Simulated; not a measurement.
# Fe2V2O8, PBEsol +U: a self-consistent calculation at fixed positions

Program: an electronic-structure code (development build), plane waves with its own PAW datasets. The cell matches entry 1544379 of the Crystallography Open Database, at 1.037 times its volume per atom.

## Input

Lengths are in Å, energies in eV and positions fractional. Keys for the starting density, mixing and convergence are left out.

```yaml
crystal:
  lattice:
    - [2.84825246, 4.18624896, 0.0]
    - [2.84825246, -4.18624896, 0.0]
    - [0.0, 0.0, -6.18575417]
  atoms:
    - { symbol: Fe, position: [0.0, 0.0, 0.0], spin: 4.0 }
    - { symbol: Fe, position: [0.0, 0.0, 0.5], spin: -4.0 }
    - { symbol: V, position: [0.3599, 0.6401, 0.75], spin: 2.0 }
    - { symbol: V, position: [0.6401, 0.3599, 0.25], spin: -2.0 }
    - { symbol: O, position: [0.2413, 0.7587, 0.9676], spin: 0.0 }
    - { symbol: O, position: [0.7587, 0.2413, 0.4676], spin: 0.0 }
    - { symbol: O, position: [0.7587, 0.2413, 0.0324], spin: 0.0 }
    - { symbol: O, position: [0.2413, 0.7587, 0.5324], spin: 0.0 }
    - { symbol: O, position: [0.2154, 0.2552, 0.75], spin: 0.0 }
    - { symbol: O, position: [0.7846, 0.7448, 0.25], spin: 0.0 }
    - { symbol: O, position: [0.2552, 0.2154, 0.25], spin: 0.0 }
    - { symbol: O, position: [0.7448, 0.7846, 0.75], spin: 0.0 }
kpoints:
  mp_grid: { grid: [4, 4, 3], shift: [0.5, 0.5, 0.5] }
magnetization:
  spin_polarized: true
scf:
  occupations: { method: fermi_dirac, width: 0.064 }
hamiltonian:
  pseudopotentials: { kind: paw }
  xc: pbesol
  hubbard:
    projectors: all-electron-ortho-atomic
    sites:
      - { species: Fe, l: d, u_eff: 3.93 }
      - { species: V, l: d, u_eff: 2.33 }
basis:
  ecutwfc: 420
```

## Result

- Free energy: -19148.7006 eV per cell, -1595.7250 eV per atom (its zero depends on the PAW datasets)
- Energy extrapolated to zero smearing: -19148.7006 eV per cell
- Valence electrons: 106
- k-points at the start of the run: 16
- Spin: collinear
- Total spin moment of the cell: about 0.0 μB

Electrons near each atom are the smooth valence density's integral over a sphere (radii in Å: Fe 1.40, V 1.40, O 0.95). The spheres may overlap, only waves up to 11 Å⁻¹ are summed, and the values aren't ionic charges. The spin moments are the program's own, from other spheres that don't overlap.

| Atom | Electrons | Spin moment, μB |
|---|---|---|
| Fe 1 | 15.52 | 3.94 |
| Fe 2 | 15.52 | -3.94 |
| V 3 | 14.43 | 0.00 |
| V 4 | 14.43 | 0.00 |
| O 5 | 5.70 | 0.06 |
| O 6 | 5.70 | -0.06 |
| O 7 | 5.70 | 0.06 |
| O 8 | 5.70 | -0.06 |
| O 9 | 5.70 | 0.00 |
| O 10 | 5.70 | 0.00 |
| O 11 | 5.70 | 0.00 |
| O 12 | 5.70 | 0.00 |

Long-wave Fourier components of the smooth valence density, as its integral over the cell times exp(-iG·r), in electrons:

| h k l | d, Å | Re | Im |
|---|---|---|---|
| 0 1 0 | 4.710 | 16.7 | 0.00 |
| 1 0 0 | 4.710 | 16.7 | 0.00 |
| 1 -1 0 | 4.186 | 21.3 | 0.00 |
| 0 1 1 | 3.747 | -18.1 | 0.00 |
| 0 1 -1 | 3.747 | 18.1 | 0.00 |
| 1 0 1 | 3.747 | 18.1 | 0.00 |
| 1 0 -1 | 3.747 | -18.1 | 0.00 |
| 1 -1 1 | 3.467 | -21.8 | 0.00 |
| 1 -1 -1 | 3.467 | 21.8 | 0.00 |
| 0 0 2 | 3.093 | 4.20 | 0.00 |
| 1 1 0 | 2.848 | 37.3 | 0.00 |
| 0 1 2 | 2.585 | 29.0 | 0.00 |
| 0 1 -2 | 2.585 | 29.0 | 0.00 |
| 1 0 2 | 2.585 | 29.0 | 0.00 |

This state isn't known to be the ground state.
